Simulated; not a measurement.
# BH2, PBE: a self-consistent calculation at fixed positions

Program: an electronic-structure code (development build), plane waves with its own PAW datasets. The cell is a known structure type with other elements put in, then strained and with its atoms displaced. It was generated, and needn't be a real material.

## Input

Lengths are in Å, energies in eV and positions fractional. Keys for the starting density, mixing and convergence are left out.

```yaml
crystal:
  lattice:
    - [-0.054502, 2.004027, 1.936624]
    - [1.982467, -0.043304, 1.925426]
    - [2.025849, 2.036211, -0.086686]
  atoms:
    - { symbol: B, position: [0.98289, 0.954782, 0.004652] }
    - { symbol: H, position: [0.33441, 0.285515, 0.196925] }
    - { symbol: H, position: [0.712093, 0.750322, 0.77161] }
kpoints:
  mp_grid: { grid: [8, 8, 7], shift: [0.0, 0.0, 0.0] }
magnetization:
  spin_polarized: false
scf:
  occupations: { method: fermi_dirac, width: 0.0115 }
  lower_state_search: "off"
hamiltonian:
  pseudopotentials: { kind: paw }
  xc: pbe
basis:
  ecutwfc: 420
```

## Result

- Free energy: -183.7859 eV per cell, -61.2620 eV per atom (its zero depends on the PAW datasets)
- Energy extrapolated to zero smearing: -183.7857 eV per cell
- Valence electrons: 5
- k-points at the start of the run: 226
- Spin: not polarised

Electrons near each atom are the smooth valence density's integral over a sphere (radii in Å: B 1.15, H 0.66). The spheres may overlap, only waves up to 11 Å⁻¹ are summed, and the values aren't ionic charges.

| Atom | Electrons |
|---|---|
| B 1 | 2.48 |
| H 2 | 0.65 |
| H 3 | 0.63 |

Long-wave Fourier components of the smooth valence density, as its integral over the cell times exp(-iG·r), in electrons:

| h k l | d, Å | Re | Im |
|---|---|---|---|
| 0 0 1 | 2.390 | 1.02 | -0.01 |
| 1 0 0 | 2.339 | 0.32 | 0.13 |
| 0 1 0 | 2.321 | 0.56 | 0.21 |
| 1 1 1 | 2.255 | 0.83 | 0.20 |
| 1 0 1 | 2.041 | -0.39 | 0.09 |
| 0 1 1 | 2.030 | -0.40 | 0.14 |
| 1 1 0 | 1.972 | -0.31 | 0.40 |
| 1 0 -1 | 1.450 | 0.34 | -0.08 |
| 0 1 -1 | 1.446 | 0.42 | -0.08 |
| 1 -1 0 | 1.444 | 0.35 | 0.00 |
| 1 1 2 | 1.434 | 0.45 | -0.03 |
| 2 1 1 | 1.392 | 0.26 | -0.11 |
| 1 2 1 | 1.381 | 0.33 | -0.11 |
| 1 0 2 | 1.243 | -0.07 | 0.01 |

This state isn't known to be the ground state.
